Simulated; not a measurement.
# In3, r2SCAN: a self-consistent calculation at fixed positions

Program: an electronic-structure code (development build), plane waves with its own PAW datasets. The cell is a crystal's, with a point defect. It was generated, and needn't be a real material.

## Input

Lengths are in Å, energies in eV and positions fractional. Keys for the starting density, mixing and convergence are left out.

```yaml
crystal:
  lattice:
    - [4.474468, 0.061309, 0.009612]
    - [0.061309, 4.483933, -0.064203]
    - [0.009612, -0.064203, 4.382366]
  atoms:
    - { symbol: In, position: [0.0033, 0.509834, 0.42731] }
    - { symbol: In, position: [0.579301, 0.989751, 0.496098] }
    - { symbol: In, position: [0.565535, 0.509905, 0.958403] }
kpoints:
  mp_grid: { grid: [4, 4, 4], shift: [0.0, 0.5, 0.0] }
magnetization:
  spin_polarized: false
scf:
  occupations: { method: fermi_dirac, width: 0.0922 }
  lower_state_search: "off"
hamiltonian:
  pseudopotentials: { kind: paw }
  xc: r2scan
basis:
  ecutwfc: 500
```

## Result

- Free energy: -16834.9664 eV per cell, -5611.6555 eV per atom (its zero depends on the PAW datasets)
- Energy extrapolated to zero smearing: -16834.9467 eV per cell
- Valence electrons: 39
- k-points at the start of the run: 32
- Spin: not polarised

Electrons near each atom are the smooth valence density's integral over a sphere (radii in Å: In 1.40). The spheres may overlap, only waves up to 11 Å⁻¹ are summed, and the values aren't ionic charges.

| Atom | Electrons |
|---|---|
| In 1 | 11.44 |
| In 2 | 11.41 |
| In 3 | 11.44 |

Long-wave Fourier components of the smooth valence density, as its integral over the cell times exp(-iG·r), in electrons:

| h k l | d, Å | Re | Im |
|---|---|---|---|
| 0 1 0 | 4.481 | -9.84 | 1.85 |
| 1 0 0 | 4.473 | -7.82 | 8.45 |
| 0 0 1 | 4.381 | -9.07 | -2.01 |
| 1 1 0 | 3.210 | -8.06 | 0.34 |
| 0 1 -1 | 3.179 | -8.51 | -1.75 |
| 1 0 1 | 3.138 | -7.86 | -5.77 |
| 1 -1 0 | 3.123 | -7.01 | 1.14 |
| 1 0 -1 | 3.122 | -6.27 | 4.54 |
| 0 1 1 | 3.088 | -8.10 | 0.77 |
| 1 1 -1 | 2.611 | 16.5 | -10.7 |
| 1 -1 1 | 2.572 | 17.7 | -0.82 |
| 1 1 1 | 2.568 | 18.3 | -1.60 |
| 1 -1 -1 | 2.515 | 16.2 | -9.69 |
| 0 2 0 | 2.241 | 16.4 | -0.67 |

This state isn't known to be the ground state.
